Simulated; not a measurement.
# AgAuTl4, a composed functional: a self-consistent calculation at fixed positions

Program: an electronic-structure code (development build), plane waves with its own PAW datasets. The cell is a crystal's, with a point defect. It was generated, and needn't be a real material.

## Input

Lengths are in Å, energies in eV and positions fractional. Keys for the starting density, mixing and convergence are left out.

```yaml
crystal:
  lattice:
    - [0.02875, 0.067876, 5.716156]
    - [3.718565, -3.675506, 2.832716]
    - [3.666823, 3.652513, -2.795444]
  atoms:
    - { symbol: Ag, position: [0.310068, 0.944228, 0.035741] }
    - { symbol: Au, position: [0.65919, 0.007423, 0.939783] }
    - { symbol: Tl, position: [0.649934, 0.517342, 0.839222] }
    - { symbol: Tl, position: [0.130644, 0.175281, 0.561545] }
    - { symbol: Tl, position: [0.37136, 0.483111, 0.221695] }
    - { symbol: Tl, position: [0.81474, 0.805469, 0.459192] }
kpoints:
  mp_grid: { grid: [4, 4, 4], shift: [0.5, 0.0, 0.5] }
magnetization:
  spin_polarized: false
scf:
  occupations: { method: gaussian, width: 0.0595 }
  lower_state_search: "off"
hamiltonian:
  pseudopotentials: { kind: paw }
  xc: { exchange: { b88: 0.24, rpw86: 0.76 }, correlation: vwn5 }
basis:
  ecutwfc: 420
```

## Result

- Free energy: -67452.0444 eV per cell, -11242.0074 eV per atom (its zero depends on the PAW datasets)
- Energy extrapolated to zero smearing: -67452.0420 eV per cell
- Valence electrons: 90
- k-points at the start of the run: 32
- Spin: not polarised

Electrons near each atom are the smooth valence density's integral over a sphere (radii in Å: Ag 1.40, Au 1.40, Tl 1.40). The spheres may overlap, only waves up to 11 Å⁻¹ are summed, and the values aren't ionic charges.

| Atom | Electrons |
|---|---|
| Ag 1 | 18.23 |
| Au 2 | 17.97 |
| Tl 3 | 11.34 |
| Tl 4 | 11.36 |
| Tl 5 | 11.30 |
| Tl 6 | 11.33 |

Long-wave Fourier components of the smooth valence density, as its integral over the cell times exp(-iG·r), in electrons:

| h k l | d, Å | Re | Im |
|---|---|---|---|
| 0 1 0 | 5.242 | 19.2 | 5.40 |
| 0 0 1 | 5.209 | 18.7 | 2.13 |
| 1 0 0 | 4.575 | -16.0 | 0.88 |
| 1 1 0 | 4.542 | -7.68 | -5.64 |
| 1 0 -1 | 4.497 | -10.6 | -2.91 |
| 1 1 -1 | 4.471 | -5.27 | -0.23 |
| 0 1 -1 | 3.697 | 9.27 | -0.05 |
| 0 1 1 | 3.692 | 18.3 | 7.77 |
| 1 0 1 | 2.889 | -31.8 | -0.72 |
| 1 -1 0 | 2.888 | 7.72 | 0.91 |
| 1 1 1 | 2.879 | 10.7 | -6.46 |
| 1 -1 -1 | 2.867 | -25.2 | -2.43 |
| 1 2 0 | 2.864 | -19.8 | -4.91 |
| 2 1 -1 | 2.857 | 3.66 | 1.17 |

This state isn't known to be the ground state.
